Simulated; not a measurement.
# Eu2Se8K2P2, PBE: a self-consistent calculation at fixed positions

Program: an electronic-structure code (development build), plane waves with its own PAW datasets. The cell is strained, with displaced atoms. It was generated, and needn't be a real material.

## Input

Lengths are in Å, energies in eV and positions fractional. Keys for the starting density, mixing and convergence are left out.

```yaml
crystal:
  lattice:
    - [7.044469, 0.023068, -0.028563]
    - [0.023423, 6.725221, -0.090144]
    - [-2.861275, -0.120979, 8.609883]
  atoms:
    - { symbol: Eu, position: [0.722456, 0.251749, 0.540909] }
    - { symbol: Eu, position: [0.257011, 0.743124, 0.453885] }
    - { symbol: Se, position: [0.109469, 0.228859, 0.848342] }
    - { symbol: Se, position: [0.8952, 0.763219, 0.157568] }
    - { symbol: Se, position: [0.128605, 0.248704, 0.470888] }
    - { symbol: Se, position: [0.872565, 0.76573, 0.550745] }
    - { symbol: Se, position: [0.486592, 0.0105, 0.249836] }
    - { symbol: Se, position: [0.512315, 0.509105, 0.759336] }
    - { symbol: Se, position: [0.535646, 0.98439, 0.736998] }
    - { symbol: Se, position: [0.479086, 0.512817, 0.252226] }
    - { symbol: K, position: [0.770594, 0.254819, 0.036694] }
    - { symbol: K, position: [0.210028, 0.748441, 0.939611] }
    - { symbol: P, position: [0.284601, 0.277686, 0.682427] }
    - { symbol: P, position: [0.709115, 0.77073, 0.307803] }
kpoints:
  mp_grid: { grid: [3, 3, 2], shift: [0.0, 0.0, 0.5] }
magnetization:
  spin_polarized: false
scf:
  occupations: { method: fermi_dirac }
  lower_state_search: "off"
hamiltonian:
  pseudopotentials: { kind: paw }
  xc: pbe
basis:
  ecutwfc: 420
```

## Result

- Free energy: -65870.4438 eV per cell, -4705.0317 eV per atom (its zero depends on the PAW datasets)
- Energy extrapolated to zero smearing: -65869.5167 eV per cell
- Valence electrons: 190
- k-points at the start of the run: 9
- Spin: not polarised

Electrons near each atom are the smooth valence density's integral over a sphere (radii in Å: Eu 1.40, Se 1.40, K 1.40, P 1.39). The spheres may overlap, only waves up to 11 Å⁻¹ are summed, and the values aren't ionic charges.

| Atom | Electrons |
|---|---|
| Eu 1 | 14.67 |
| Eu 2 | 14.69 |
| Se 3 | 15.06 |
| Se 4 | 15.16 |
| Se 5 | 15.49 |
| Se 6 | 15.18 |
| Se 7 | 15.14 |
| Se 8 | 15.14 |
| Se 9 | 14.97 |
| Se 10 | 15.06 |
| K 11 | 7.83 |
| K 12 | 7.82 |
| P 13 | 5.50 |
| P 14 | 5.16 |

Long-wave Fourier components of the smooth valence density, as its integral over the cell times exp(-iG·r), in electrons:

| h k l | d, Å | Re | Im |
|---|---|---|---|
| 0 0 1 | 8.596 | -30.4 | 2.24 |
| 0 1 0 | 6.723 | 3.51 | 2.51 |
| 1 0 0 | 6.676 | -17.2 | 0.77 |
| 1 0 -1 | 6.344 | -5.74 | -0.82 |
| 0 1 -1 | 5.365 | -24.7 | -0.19 |
| 0 1 1 | 5.229 | 22.6 | 0.21 |
| 1 -1 0 | 4.742 | 6.97 | 3.84 |
| 1 1 0 | 4.733 | -0.01 | 4.70 |
| 1 1 -1 | 4.655 | -10.2 | -3.03 |
| 1 0 1 | 4.608 | 4.66 | 1.70 |
| 1 -1 -1 | 4.574 | 14.2 | -4.04 |
| 0 0 2 | 4.298 | -11.4 | -1.03 |
| 1 0 -2 | 4.290 | 19.9 | -1.10 |
| 1 -1 1 | 3.829 | -9.14 | 0.84 |

This state isn't known to be the ground state.
